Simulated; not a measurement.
# Se2K2Cu2, a composed functional: a self-consistent calculation at fixed positions

Program: an electronic-structure code (development build), plane waves with its own PAW datasets. The cell is a known structure type with other elements put in, then strained and with its atoms displaced. It was generated, and needn't be a real material.

## Input

Lengths are in Å, energies in eV and positions fractional. Keys for the starting density, mixing and convergence are left out.

```yaml
crystal:
  lattice:
    - [4.499467, 0.105354, -0.08939]
    - [0.105354, 4.348914, -0.005318]
    - [-0.148692, -0.008846, 7.596674]
  atoms:
    - { symbol: Se, position: [0.182716, 0.116077, 0.696976] }
    - { symbol: Se, position: [0.69368, 0.700621, 0.283474] }
    - { symbol: K, position: [0.28763, 0.205494, 0.138026] }
    - { symbol: K, position: [0.760758, 0.782342, 0.866474] }
    - { symbol: Cu, position: [0.751668, 0.260373, 0.524393], spin: 1.0 }
    - { symbol: Cu, position: [0.301623, 0.814119, 0.474126], spin: 1.0 }
kpoints:
  mp_grid: { grid: [2, 3, 1], shift: [0, 0, 0] }
magnetization:
  spin_polarized: true
scf:
  occupations: { method: fermi_dirac }
hamiltonian:
  pseudopotentials: { kind: paw }
  xc: { preset: r2scan0, exx: 0.314 }
basis:
  ecutwfc: 500
```

## Result

The hybrid ran on the mesh above. Its free energy and density were then corrected to a 4×4×3 mesh, by adding the change that an r2SCAN run showed between the two meshes.

- Free energy: -27300.3746 eV per cell, -4550.0624 eV per atom (its zero depends on the PAW datasets)
- Valence electrons: 88
- k-points at the start of the run: 4
- Spin: collinear, with every site's spin moment under 0.01 μB

Electrons near each atom are the smooth valence density's integral over a sphere (radii in Å: Se 1.40, K 1.40, Cu 1.40). The spheres may overlap, only waves up to 11 Å⁻¹ are summed, and the values aren't ionic charges.

| Atom | Electrons |
|---|---|
| Se 1 | 15.27 |
| Se 2 | 15.12 |
| K 3 | 7.89 |
| K 4 | 7.88 |
| Cu 5 | 18.32 |
| Cu 6 | 18.60 |

Long-wave Fourier components of the smooth valence density, as the integral over the cell of the density times exp(-iG·r), in electrons:

| h k l | d, Å | Re | Im |
|---|---|---|---|
| 0 0 1 | 7.592 | -33.5 | -0.81 |
| 1 0 0 | 4.493 | -5.43 | 1.38 |
| 0 1 0 | 4.345 | 14.4 | 2.65 |
| 1 0 -1 | 3.935 | -5.20 | -10.9 |
| 1 0 1 | 3.802 | 11.9 | 12.0 |
| 0 0 2 | 3.796 | 7.25 | -2.37 |
| 0 1 -1 | 3.773 | -21.0 | -9.28 |
| 0 1 1 | 3.770 | 10.0 | 12.7 |
| 1 1 0 | 3.200 | 3.36 | -27.9 |
| 1 -1 0 | 3.052 | 1.25 | -7.79 |
| 1 1 -1 | 2.980 | -29.4 | 10.2 |
| 1 0 -2 | 2.958 | 6.90 | 3.85 |
| 1 1 1 | 2.919 | -27.9 | 21.9 |
| 0 1 -2 | 2.860 | 27.1 | -0.17 |

This state isn't known to be the ground state.
